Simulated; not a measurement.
# NaF2H, r2SCAN: a self-consistent calculation at fixed positions

Program: an electronic-structure code (development build), plane waves with its own PAW datasets. The cell matches entry 1010487 of the Crystallography Open Database, at 1.006 times its volume per atom.

## Input

Lengths are in Å, energies in eV and positions fractional. Keys for the starting density, mixing and convergence are left out.

```yaml
crystal:
  lattice:
    - [5.18002787, 0.0, 0.0]
    - [3.98378209, 3.31091952, 0.0]
    - [3.98378209, 1.43935641, 2.98168216]
  atoms:
    - { symbol: Na, position: [0.0, 0.0, 0.0] }
    - { symbol: F, position: [0.4167, 0.4167, 0.4167] }
    - { symbol: F, position: [0.5833, 0.5833, 0.5833] }
    - { symbol: H, position: [0.5, 0.5, 0.5] }
kpoints:
  mp_grid: { grid: [6, 6, 6], shift: [0.0, 0.0, 0.0] }
magnetization:
  spin_polarized: false
scf:
  occupations: { method: gaussian, width: 0.0127 }
  lower_state_search: "off"
hamiltonian:
  pseudopotentials: { kind: paw }
  xc: r2scan
basis:
  ecutwfc: 500
```

## Result

- Free energy: -3127.7134 eV per cell, -781.9283 eV per atom (its zero depends on the PAW datasets)
- Energy extrapolated to zero smearing: -3127.7134 eV per cell
- Valence electrons: 24
- k-points at the start of the run: 32
- Spin: not polarised

Electrons near each atom are the smooth valence density's integral over a sphere (radii in Å: Na 1.40, F 0.96, H 0.66). The spheres may overlap, only waves up to 11 Å⁻¹ are summed, and the values aren't ionic charges.

| Atom | Electrons |
|---|---|
| Na 1 | 8.32 |
| F 2 | 6.77 |
| F 3 | 6.77 |
| H 4 | 0.77 |

Long-wave Fourier components of the smooth valence density, as its integral over the cell times exp(-iG·r), in electrons:

| h k l | d, Å | Re | Im |
|---|---|---|---|
| 1 1 1 | 4.765 | 7.02 | 0.00 |
| 0 0 1 | 2.982 | -3.34 | 0.00 |
| 1 0 0 | 2.982 | -3.34 | 0.00 |
| 0 1 0 | 2.982 | -3.34 | 0.00 |
| 1 1 0 | 2.804 | 12.2 | 0.00 |
| 0 1 1 | 2.804 | 12.2 | 0.00 |
| 1 0 1 | 2.804 | 12.2 | 0.00 |
| 2 2 2 | 2.382 | -3.22 | 0.00 |
| 1 1 2 | 2.319 | 1.62 | 0.00 |
| 2 1 1 | 2.319 | 1.62 | 0.00 |
| 1 2 1 | 2.319 | 1.62 | 0.00 |
| 2 2 1 | 2.085 | 12.5 | 0.00 |
| 2 1 2 | 2.085 | 12.5 | 0.00 |
| 1 2 2 | 2.085 | 12.5 | 0.00 |

This state isn't known to be the ground state.
